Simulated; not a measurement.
# Sc2O4Cu2, PBE +U: a self-consistent calculation at fixed positions

Program: an electronic-structure code (development build), plane waves with its own PAW datasets. The cell matches entry 1531592 of the Crystallography Open Database, at 1.050 times its volume per atom.

## Input

Lengths are in Å, energies in eV and positions fractional. Keys for the starting density, mixing and convergence are left out.

```yaml
crystal:
  lattice:
    - [3.28900067, 0.0, 0.0]
    - [-1.64450033, 2.84835689, 0.0]
    - [0.0, 0.0, 11.55179551]
  atoms:
    - { symbol: Sc, position: [0.0, 0.0, 0.0] }
    - { symbol: Sc, position: [0.0, 0.0, 0.5] }
    - { symbol: O, position: [0.3333, 0.6667, 0.0894] }
    - { symbol: O, position: [0.6666, 0.3333, 0.5894] }
    - { symbol: O, position: [0.3333, 0.6667, 0.4106] }
    - { symbol: O, position: [0.6667, 0.3334, 0.9106] }
    - { symbol: Cu, position: [0.3333, 0.6667, 0.25] }
    - { symbol: Cu, position: [0.6666, 0.3333, 0.75] }
kpoints:
  mp_grid: { grid: [6, 6, 2], shift: [0.0, 0.0, 0.5] }
magnetization:
  spin_polarized: true
scf:
  occupations: { method: fermi_dirac }
hamiltonian:
  pseudopotentials: { kind: paw }
  xc: pbe
  hubbard:
    projectors: all-electron-ortho-atomic
    sites: [{ species: Cu, l: d, u_eff: 2.82 }]
basis:
  ecutwfc: 420
```

## Result

- Free energy: -19799.9278 eV per cell, -2474.9910 eV per atom (its zero depends on the PAW datasets)
- Energy extrapolated to zero smearing: -19799.9278 eV per cell
- Valence electrons: 84
- k-points at the start of the run: 36
- Spin: collinear, with every site's spin moment under 0.01 μB

Electrons near each atom are the smooth valence density's integral over a sphere (radii in Å: Sc 1.40, O 0.95, Cu 1.40). The spheres may overlap, only waves up to 11 Å⁻¹ are summed, and the values aren't ionic charges.

| Atom | Electrons |
|---|---|
| Sc 1 | 9.79 |
| Sc 2 | 9.79 |
| O 3 | 5.73 |
| O 4 | 5.73 |
| O 5 | 5.73 |
| O 6 | 5.73 |
| Cu 7 | 18.87 |
| Cu 8 | 18.87 |

Long-wave Fourier components of the smooth valence density, as its integral over the cell times exp(-iG·r), in electrons:

| h k l | d, Å | Re | Im |
|---|---|---|---|
| 0 0 2 | 5.776 | -7.11 | 0.00 |
| 0 0 4 | 2.888 | 30.0 | 0.00 |
| 1 0 0 | 2.848 | -11.0 | -0.01 |
| 1 -1 0 | 2.848 | -11.0 | -0.01 |
| 0 1 0 | 2.848 | -10.9 | 0.00 |
| 1 0 1 | 2.765 | -32.1 | -0.01 |
| 1 0 -1 | 2.765 | 32.1 | 0.01 |
| 1 -1 1 | 2.765 | 32.1 | 0.01 |
| 1 -1 -1 | 2.765 | -32.1 | -0.01 |
| 0 1 1 | 2.765 | 32.1 | 0.00 |
| 0 1 -1 | 2.765 | -32.1 | 0.00 |
| 1 0 2 | 2.555 | 20.8 | 0.01 |
| 1 0 -2 | 2.555 | 20.8 | 0.00 |
| 1 -1 2 | 2.555 | 20.8 | 0.00 |

This state isn't known to be the ground state.
